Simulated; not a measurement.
# Au12Ge4Sr4, r2SCAN: a self-consistent calculation at fixed positions

Program: an electronic-structure code (development build), plane waves with its own PAW datasets. The cell is disordered. It was generated, and needn't be a real material.

## Input

Lengths are in Å, energies in eV and positions fractional. Keys for the starting density, mixing and convergence are left out.

```yaml
crystal:
  lattice:
    - [8.665596, 0.986833, -0.227571]
    - [0.465632, 7.836973, 1.164382]
    - [1.199262, 0.137916, 7.006563]
  atoms:
    - { symbol: Au, position: [0.579292, 0.990243, 0.641854] }
    - { symbol: Au, position: [0.344014, 0.726434, 0.666726] }
    - { symbol: Au, position: [0.719939, 0.168933, 0.859406] }
    - { symbol: Au, position: [0.154797, 0.664339, 0.283992] }
    - { symbol: Au, position: [0.583728, 0.237686, 0.218949] }
    - { symbol: Au, position: [0.082659, 0.514092, 0.658924] }
    - { symbol: Au, position: [0.281883, 0.301248, 0.43252] }
    - { symbol: Au, position: [0.00886, 0.00181, 0.185732] }
    - { symbol: Au, position: [0.813912, 0.799079, 0.432036] }
    - { symbol: Au, position: [0.933797, 0.657221, 0.045091] }
    - { symbol: Au, position: [0.584693, 0.607147, 0.405402] }
    - { symbol: Au, position: [0.976238, 0.389538, 0.348978] }
    - { symbol: Ge, position: [0.786736, 0.474654, 0.65804] }
    - { symbol: Ge, position: [0.506383, 0.328301, 0.633887] }
    - { symbol: Ge, position: [0.921674, 0.345175, 0.960912] }
    - { symbol: Ge, position: [0.289789, 0.11263, 0.779208] }
    - { symbol: Sr, position: [0.589127, 0.66704, 0.961936] }
    - { symbol: Sr, position: [0.294007, 0.410596, 0.990839] }
    - { symbol: Sr, position: [0.362196, 0.955741, 0.258202] }
    - { symbol: Sr, position: [0.022501, 0.96867, 0.662149] }
kpoints:
  mp_grid: { grid: [2, 3, 3], shift: [0.0, 0.0, 0.0] }
magnetization:
  spin_polarized: false
scf:
  occupations: { method: fermi_dirac }
  lower_state_search: "off"
hamiltonian:
  pseudopotentials: { kind: paw }
  xc: r2scan
basis:
  ecutwfc: 500
```

## Result

- Free energy: -189396.8720 eV per cell, -9469.8436 eV per atom (its zero depends on the PAW datasets)
- Energy extrapolated to zero smearing: -189396.7525 eV per cell
- Valence electrons: 324
- k-points at the start of the run: 10
- Spin: not polarised

Electrons near each atom are the smooth valence density's integral over a sphere (radii in Å: Au 1.40, Ge 1.40, Sr 1.40). The spheres may overlap, only waves up to 11 Å⁻¹ are summed, and the values aren't ionic charges.

| Atom | Electrons |
|---|---|
| Au 1 | 17.88 |
| Au 2 | 17.86 |
| Au 3 | 17.90 |
| Au 4 | 17.87 |
| Au 5 | 17.78 |
| Au 6 | 17.92 |
| Au 7 | 17.95 |
| Au 8 | 17.76 |
| Au 9 | 17.82 |
| Au 10 | 17.85 |
| Au 11 | 17.91 |
| Au 12 | 17.84 |
| Ge 13 | 12.98 |
| Ge 14 | 12.92 |
| Ge 15 | 12.85 |
| Ge 16 | 12.85 |
| Sr 17 | 8.06 |
| Sr 18 | 8.12 |
| Sr 19 | 8.04 |
| Sr 20 | 8.02 |

Long-wave Fourier components of the smooth valence density, as the integral over the cell of the density times exp(-iG·r), in electrons:

| h k l | d, Å | Re | Im |
|---|---|---|---|
| 1 0 0 | 8.543 | 12.4 | 8.52 |
| 0 1 0 | 7.734 | -32.5 | -9.47 |
| 0 0 1 | 6.952 | -39.9 | 1.10 |
| 1 1 0 | 6.197 | -20.5 | 21.4 |
| 1 0 1 | 5.736 | 21.1 | -14.5 |
| 0 1 1 | 5.616 | 27.1 | -9.91 |
| 1 -1 0 | 5.360 | -25.1 | -14.2 |
| 1 1 1 | 5.197 | 33.4 | -7.93 |
| 1 0 -1 | 5.104 | 26.9 | 40.6 |
| 0 1 -1 | 4.816 | 1.11 | -20.6 |
| 1 -1 -1 | 4.312 | -6.37 | 17.9 |
| 2 0 0 | 4.271 | 19.8 | -5.25 |
| 1 1 -1 | 4.210 | 10.5 | 3.72 |
| 1 -1 1 | 4.181 | -28.1 | -36.3 |

This state isn't known to be the ground state.
